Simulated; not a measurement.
# CuCoP2O7Pd6Ca3, PBE: a self-consistent calculation at fixed positions

Program: an electronic-structure code (development build), plane waves with its own PAW datasets. The cell is a stack of two films. It was generated, and needn't be a real material.

## Input

Lengths are in Å, energies in eV and positions fractional. Keys for the starting density, mixing and convergence are left out.

```yaml
crystal:
  lattice:
    - [4.919815, -0.001527, 0.055665]
    - [0.411744, 4.361023, -0.015005]
    - [0.220922, -0.086097, 19.439272]
  atoms:
    - { symbol: Cu, position: [0.136667, 0.761305, 0.106645] }
    - { symbol: Co, position: [0.592487, 0.658101, 0.212711] }
    - { symbol: P, position: [0.126149, 0.239106, 0.253361] }
    - { symbol: P, position: [0.57112, 0.235821, 0.062334] }
    - { symbol: O, position: [0.258961, 0.964465, 0.205641] }
    - { symbol: O, position: [0.946957, 0.44107, 0.209892] }
    - { symbol: O, position: [0.346282, 0.39551, 0.292386] }
    - { symbol: O, position: [0.914086, 0.071418, 0.290295] }
    - { symbol: O, position: [0.465671, 0.469374, 0.122319] }
    - { symbol: O, position: [0.416876, 0.060504, 0.025157] }
    - { symbol: O, position: [0.748948, 0.979038, 0.116415] }
    - { symbol: Pd, position: [0.282819, 0.743888, 0.394578] }
    - { symbol: Pd, position: [0.804567, 0.261241, 0.613449] }
    - { symbol: Pd, position: [0.310777, 0.74264, 0.833657] }
    - { symbol: Pd, position: [0.786207, 0.294076, 0.391768] }
    - { symbol: Pd, position: [0.323038, 0.736607, 0.604825] }
    - { symbol: Pd, position: [0.812426, 0.253372, 0.822006] }
    - { symbol: Ca, position: [0.779942, 0.731027, 0.507314] }
    - { symbol: Ca, position: [0.317288, 0.250825, 0.723131] }
    - { symbol: Ca, position: [0.776467, 0.751582, 0.943912] }
kpoints:
  mp_grid: { grid: [4, 4, 1], shift: [0.0, 0.0, 0.0] }
magnetization:
  spin_polarized: false
scf:
  occupations: { method: fermi_dirac }
  lower_state_search: "off"
hamiltonian:
  pseudopotentials: { kind: paw }
  xc: pbe
basis:
  ecutwfc: 420
```

## Result

- Free energy: -64514.8425 eV per cell, -3225.7421 eV per atom (its zero depends on the PAW datasets)
- Energy extrapolated to zero smearing: -64514.5600 eV per cell
- Valence electrons: 226
- k-points at the start of the run: 10
- Spin: not polarised

Electrons near each atom are the smooth valence density's integral over a sphere (radii in Å: Cu 1.40, Co 1.39, P 1.39, O 0.95, Pd 1.40, Ca 1.40). The spheres may overlap, only waves up to 11 Å⁻¹ are summed, and the values aren't ionic charges.

| Atom | Electrons |
|---|---|
| Cu 1 | 18.31 |
| Co 2 | 16.32 |
| P 3 | 9.99 |
| P 4 | 8.41 |
| O 5 | 5.80 |
| O 6 | 5.95 |
| O 7 | 5.78 |
| O 8 | 5.84 |
| O 9 | 5.80 |
| O 10 | 6.05 |
| O 11 | 5.64 |
| Pd 12 | 16.87 |
| Pd 13 | 17.03 |
| Pd 14 | 17.02 |
| Pd 15 | 16.94 |
| Pd 16 | 17.03 |
| Pd 17 | 17.01 |
| Ca 18 | 8.40 |
| Ca 19 | 8.36 |
| Ca 20 | 8.27 |

Long-wave Fourier components of the smooth valence density, as its integral over the cell times exp(-iG·r), in electrons:

| h k l | d, Å | Re | Im |
|---|---|---|---|
| 0 0 1 | 19.435 | -3.21 | -21.6 |
| 0 0 2 | 9.717 | -22.7 | -11.6 |
| 0 0 3 | 6.478 | -21.6 | -2.18 |
| 1 0 0 | 4.897 | -7.24 | -0.65 |
| 0 0 4 | 4.859 | -50.4 | -19.1 |
| 1 0 1 | 4.775 | -5.07 | -7.88 |
| 1 0 -1 | 4.723 | -1.46 | -5.82 |
| 1 0 2 | 4.415 | -6.79 | 15.4 |
| 0 1 0 | 4.361 | -9.02 | 21.8 |
| 1 0 -2 | 4.333 | 11.9 | 5.56 |
| 0 1 -1 | 4.263 | -6.74 | 7.14 |
| 0 1 1 | 4.247 | 26.9 | 18.3 |
| 0 1 -2 | 3.992 | -3.11 | 21.6 |
| 0 1 2 | 3.966 | 22.5 | 17.0 |

This state isn't known to be the ground state.
